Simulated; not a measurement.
# Ti2Ir2, BLYP with spin-orbit coupling: a self-consistent calculation at fixed positions

Program: an electronic-structure code (development build), plane waves with its own PAW datasets. The cell is strained, with displaced atoms. It was generated, and needn't be a real material.

## Input

Lengths are in Å, energies in eV and positions fractional. Keys for the starting density, mixing and convergence are left out.

```yaml
crystal:
  lattice:
    - [4.099664, 0.025442, 0.016905]
    - [0.025442, 4.048253, 0.045112]
    - [0.014184, 0.037851, 3.586831]
  atoms:
    - { symbol: Ti, position: [0.001195, 0.454068, 0.464796], spin: 1, spin_axis: [0.00395, 0.01055, 0.99994] }
    - { symbol: Ti, position: [0.483813, 0.012591, 0.468166], spin: 1, spin_axis: [0.00395, 0.01055, 0.99994] }
    - { symbol: Ir, position: [0.044447, 0.947597, 0.966756], spin: 1, spin_axis: [0.00395, 0.01055, 0.99994] }
    - { symbol: Ir, position: [0.470371, 0.482624, 0.032325], spin: 1, spin_axis: [0.00395, 0.01055, 0.99994] }
kpoints:
  mp_grid: { grid: [5, 5, 5], shift: [0.0, 0.0, 0.0] }
magnetization:
  noncollinear: true
  spin_orbit: true
scf:
  occupations: { method: methfessel_paxton, width: 0.0219 }
hamiltonian:
  pseudopotentials: { kind: paw_fr }
  xc: blyp
basis:
  ecutwfc: 420
```

## Result

- Free energy: -29000.3113 eV per cell, -7250.0778 eV per atom (its zero depends on the PAW datasets)
- Energy extrapolated to zero smearing: -29000.3113 eV per cell
- Valence electrons: 58
- k-points at the start of the run: 125
- Spin: spinor wavefunctions, with every site's spin moment under 0.01 μB

Electrons near each atom are the smooth valence density's integral over a sphere (radii in Å: Ti 1.40, Ir 1.40). The spheres may overlap, only waves up to 11 Å⁻¹ are summed, and the values aren't ionic charges.

| Atom | Electrons |
|---|---|
| Ti 1 | 11.30 |
| Ti 2 | 11.37 |
| Ir 3 | 16.25 |
| Ir 4 | 16.29 |

Long-wave Fourier components of the smooth valence density, as the integral over the cell of the density times exp(-iG·r), in electrons:

| h k l | d, Å | Re | Im |
|---|---|---|---|
| 1 0 0 | 4.099 | -0.22 | -6.84 |
| 0 1 0 | 4.047 | -0.25 | -0.58 |
| 0 0 1 | 3.586 | 6.41 | -3.47 |
| 1 1 0 | 2.898 | 4.90 | 1.16 |
| 1 -1 0 | 2.862 | 3.64 | -3.97 |
| 0 1 1 | 2.713 | -2.04 | 7.95 |
| 1 0 1 | 2.710 | -0.16 | 0.17 |
| 1 0 -1 | 2.689 | -0.22 | -6.68 |
| 0 1 -1 | 2.656 | 0.61 | 0.56 |
| 1 1 1 | 2.278 | 24.3 | 6.42 |
| 1 -1 -1 | 2.248 | 21.7 | -5.94 |
| 1 1 -1 | 2.231 | 23.6 | 1.54 |
| 1 -1 1 | 2.227 | 23.5 | -1.88 |
| 2 0 0 | 2.050 | 20.4 | -0.06 |

This state isn't known to be the ground state.
